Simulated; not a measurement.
# Cs2LiCrF6, PBEsol: a self-consistent calculation at fixed positions

Program: an electronic-structure code (development build), plane waves with its own PAW datasets. The cell is a known structure type with other elements put in, at an estimated volume. It was generated, and needn't be a real material.

## Input

Lengths are in Å, energies in eV and positions fractional. Keys for the starting density, mixing and convergence are left out.

```yaml
crystal:
  lattice:
    - [0.0, 4.21615786, 4.21615786]
    - [4.21615786, 0.0, 4.21615786]
    - [4.21615786, 4.21615786, 0.0]
  atoms:
    - { symbol: Cs, position: [0.25, 0.25, 0.25], spin: 0.0 }
    - { symbol: Cs, position: [0.75, 0.75, 0.75], spin: 0.0 }
    - { symbol: Li, position: [0.5, 0.5, 0.5], spin: 0.0 }
    - { symbol: Cr, position: [0.0, 0.0, 0.0], spin: 3.0 }
    - { symbol: F, position: [0.77, 0.23, 0.23], spin: 0.0 }
    - { symbol: F, position: [0.23, 0.77, 0.23], spin: 0.0 }
    - { symbol: F, position: [0.23, 0.77, 0.77], spin: 0.0 }
    - { symbol: F, position: [0.77, 0.23, 0.77], spin: 0.0 }
    - { symbol: F, position: [0.23, 0.23, 0.77], spin: 0.0 }
    - { symbol: F, position: [0.77, 0.77, 0.23], spin: 0.0 }
kpoints:
  mp_grid: { grid: [4, 4, 4], shift: [0.0, 0.0, 0.0] }
magnetization:
  spin_polarized: true
scf:
  occupations: { method: fermi_dirac }
hamiltonian:
  pseudopotentials: { kind: paw }
  xc: pbesol
basis:
  ecutwfc: 420
```

## Result

- Free energy: -19537.5923 eV per cell, -1953.7592 eV per atom (its zero depends on the PAW datasets)
- Energy extrapolated to zero smearing: -19537.5923 eV per cell
- Valence electrons: 77
- k-points at the start of the run: 8
- Spin: collinear
- Total spin moment of the cell: about 3.0 μB

Electrons near each atom are the smooth valence density's integral over a sphere (radii in Å: Cs 1.40, Li 1.40, Cr 1.40, F 0.96). The spheres may overlap, only waves up to 11 Å⁻¹ are summed, and the values aren't ionic charges. The spin moments are the program's own, from other spheres that don't overlap.

| Atom | Electrons | Spin moment, μB |
|---|---|---|
| Cs 1 | 6.73 | 0.00 |
| Cs 2 | 6.73 | 0.00 |
| Li 3 | 2.51 | 0.00 |
| Cr 4 | 14.12 | 2.37 |
| F 5 | 6.70 | 0.02 |
| F 6 | 6.70 | 0.02 |
| F 7 | 6.70 | 0.02 |
| F 8 | 6.70 | 0.02 |
| F 9 | 6.70 | 0.02 |
| F 10 | 6.70 | 0.02 |

Long-wave Fourier components of the smooth valence density, as the integral over the cell of the density times exp(-iG·r), in electrons:

| h k l | d, Å | Re | Im |
|---|---|---|---|
| 0 0 1 | 4.868 | 14.1 | 0.00 |
| 0 1 0 | 4.868 | 14.1 | 0.00 |
| 1 0 0 | 4.868 | 14.1 | 0.00 |
| 1 1 1 | 4.868 | 14.1 | 0.00 |
| 0 1 1 | 4.216 | 15.9 | 0.00 |
| 1 0 1 | 4.216 | 15.9 | 0.00 |
| 1 1 0 | 4.216 | 15.9 | 0.00 |
| 0 1 -1 | 2.981 | 6.60 | 0.00 |
| 1 0 -1 | 2.981 | 6.60 | 0.00 |
| 1 1 2 | 2.981 | 6.60 | 0.00 |
| 1 2 1 | 2.981 | 6.60 | 0.00 |
| 1 -1 0 | 2.981 | 6.60 | 0.00 |
| 2 1 1 | 2.981 | 6.60 | 0.00 |
| 1 1 -1 | 2.542 | 5.40 | 0.00 |

This state isn't known to be the ground state.
